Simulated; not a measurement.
# F6NaYP2, HSE06: a self-consistent calculation at fixed positions

Program: an electronic-structure code (development build), plane waves with its own PAW datasets. The cell is a known structure type with other elements put in, at an estimated volume. It was generated, and needn't be a real material.

## Input

Lengths are in Å, energies in eV and positions fractional. Keys for the starting density, mixing and convergence are left out.

```yaml
crystal:
  lattice:
    - [0.0, 4.226718, 4.226718]
    - [4.226718, 0.0, 4.226718]
    - [4.226718, 4.226718, 0.0]
  atoms:
    - { symbol: F, position: [0.775, 0.225, 0.225] }
    - { symbol: F, position: [0.225, 0.775, 0.225] }
    - { symbol: F, position: [0.225, 0.775, 0.775] }
    - { symbol: F, position: [0.775, 0.225, 0.775] }
    - { symbol: F, position: [0.225, 0.225, 0.775] }
    - { symbol: F, position: [0.775, 0.775, 0.225] }
    - { symbol: Na, position: [0.5, 0.5, 0.5] }
    - { symbol: "Y", position: [0.0, 0.0, 0.0] }
    - { symbol: P, position: [0.25, 0.25, 0.25] }
    - { symbol: P, position: [0.75, 0.75, 0.75] }
kpoints:
  mp_grid: { grid: [2, 2, 2], shift: [0, 0, 0] }
magnetization:
  spin_polarized: false
scf:
  occupations: { method: gaussian, width: 0.2758 }
hamiltonian:
  pseudopotentials: { kind: paw }
  xc: hse06
basis:
  ecutwfc: 420
```

## Result

The hybrid ran on the mesh above. Its free energy and density were then corrected to a 4×4×4 mesh, by adding the change that a PBE run showed between the two meshes.

- Free energy: -11693.1894 eV per cell, -1169.3189 eV per atom (its zero depends on the PAW datasets)
- Valence electrons: 72
- k-points at the start of the run: 3
- Spin: not polarised

Electrons near each atom are the smooth valence density's integral over a sphere (radii in Å: F 0.96, Na 1.40, Y 1.40, P 1.39). The spheres may overlap, only waves up to 11 Å⁻¹ are summed, and the values aren't ionic charges.

| Atom | Electrons |
|---|---|
| F 1 | 6.80 |
| F 2 | 6.80 |
| F 3 | 6.80 |
| F 4 | 6.80 |
| F 5 | 6.80 |
| F 6 | 6.80 |
| Na 7 | 8.38 |
| Y 8 | 10.81 |
| P 9 | 3.39 |
| P 10 | 3.39 |

Long-wave Fourier components of the smooth valence density, as its integral over the cell times exp(-iG·r), in electrons:

| h k l | d, Å | Re | Im |
|---|---|---|---|
| 0 0 1 | 4.881 | 6.24 | 0.00 |
| 0 1 0 | 4.881 | 6.24 | 0.00 |
| 1 0 0 | 4.881 | 6.24 | 0.00 |
| 1 1 1 | 4.881 | 6.24 | 0.00 |
| 0 1 1 | 4.227 | 22.7 | 0.00 |
| 1 0 1 | 4.227 | 22.7 | 0.00 |
| 1 1 0 | 4.227 | 22.7 | 0.00 |
| 0 1 -1 | 2.989 | 5.03 | 0.00 |
| 1 0 -1 | 2.989 | 5.03 | 0.00 |
| 1 1 2 | 2.989 | 5.03 | 0.00 |
| 1 2 1 | 2.989 | 5.03 | 0.00 |
| 1 -1 0 | 2.989 | 5.03 | 0.00 |
| 2 1 1 | 2.989 | 5.03 | 0.00 |
| 0 1 2 | 2.549 | -3.19 | 0.00 |

This state isn't known to be the ground state.
